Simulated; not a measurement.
# HOs, r2SCAN: a self-consistent calculation at fixed positions

Program: an electronic-structure code (development build), plane waves with its own PAW datasets. The cell is a known structure type with other elements put in, then strained and with its atoms displaced. It was generated, and needn't be a real material.

## Input

Lengths are in Å, energies in eV and positions fractional. Keys for the starting density, mixing and convergence are left out.

```yaml
crystal:
  lattice:
    - [2.680221, -0.011804, 0.006195]
    - [-0.011804, 2.703326, -0.017781]
    - [0.006195, -0.017781, 2.724542]
  atoms:
    - { symbol: H, position: [0.499803, 0.503422, 0.48384] }
    - { symbol: Os, position: [0.98844, 0.02655, 0.996398] }
kpoints:
  mp_grid: { grid: [7, 7, 7], shift: [0.5, 0.5, 0.0] }
magnetization:
  spin_polarized: false
scf:
  occupations: { method: gaussian, width: 0.0185 }
  lower_state_search: "off"
hamiltonian:
  pseudopotentials: { kind: paw }
  xc: r2scan
basis:
  ecutwfc: 500
```

## Result

- Free energy: -11410.8179 eV per cell, -5705.4089 eV per atom (its zero depends on the PAW datasets)
- Energy extrapolated to zero smearing: -11410.8177 eV per cell
- Valence electrons: 17
- k-points at the start of the run: 172
- Spin: not polarised

Electrons near each atom are the smooth valence density's integral over a sphere (radii in Å: H 0.66, Os 1.40). The spheres may overlap, only waves up to 11 Å⁻¹ are summed, and the values aren't ionic charges.

| Atom | Electrons |
|---|---|
| H 1 | 0.52 |
| Os 2 | 14.82 |

Long-wave Fourier components of the smooth valence density, as its integral over the cell times exp(-iG·r), in electrons:

| h k l | d, Å | Re | Im |
|---|---|---|---|
| 0 0 1 | 2.724 | 7.57 | 0.12 |
| 0 1 0 | 2.703 | 7.43 | -1.34 |
| 1 0 0 | 2.680 | 7.45 | 0.58 |
| 0 1 -1 | 1.931 | 5.00 | -0.94 |
| 1 0 1 | 1.915 | 4.97 | 0.48 |
| 1 -1 0 | 1.912 | 4.88 | 1.12 |
| 0 1 1 | 1.906 | 4.90 | -0.64 |
| 1 0 -1 | 1.906 | 4.94 | 0.20 |
| 1 1 0 | 1.895 | 4.91 | -0.44 |
| 1 -1 1 | 1.574 | 2.66 | 0.75 |
| 1 1 -1 | 1.560 | 2.68 | -0.31 |
| 1 -1 -1 | 1.556 | 2.61 | 0.64 |
| 1 1 1 | 1.551 | 2.65 | -0.22 |
| 0 0 2 | 1.362 | 2.05 | 0.12 |

This state isn't known to be the ground state.
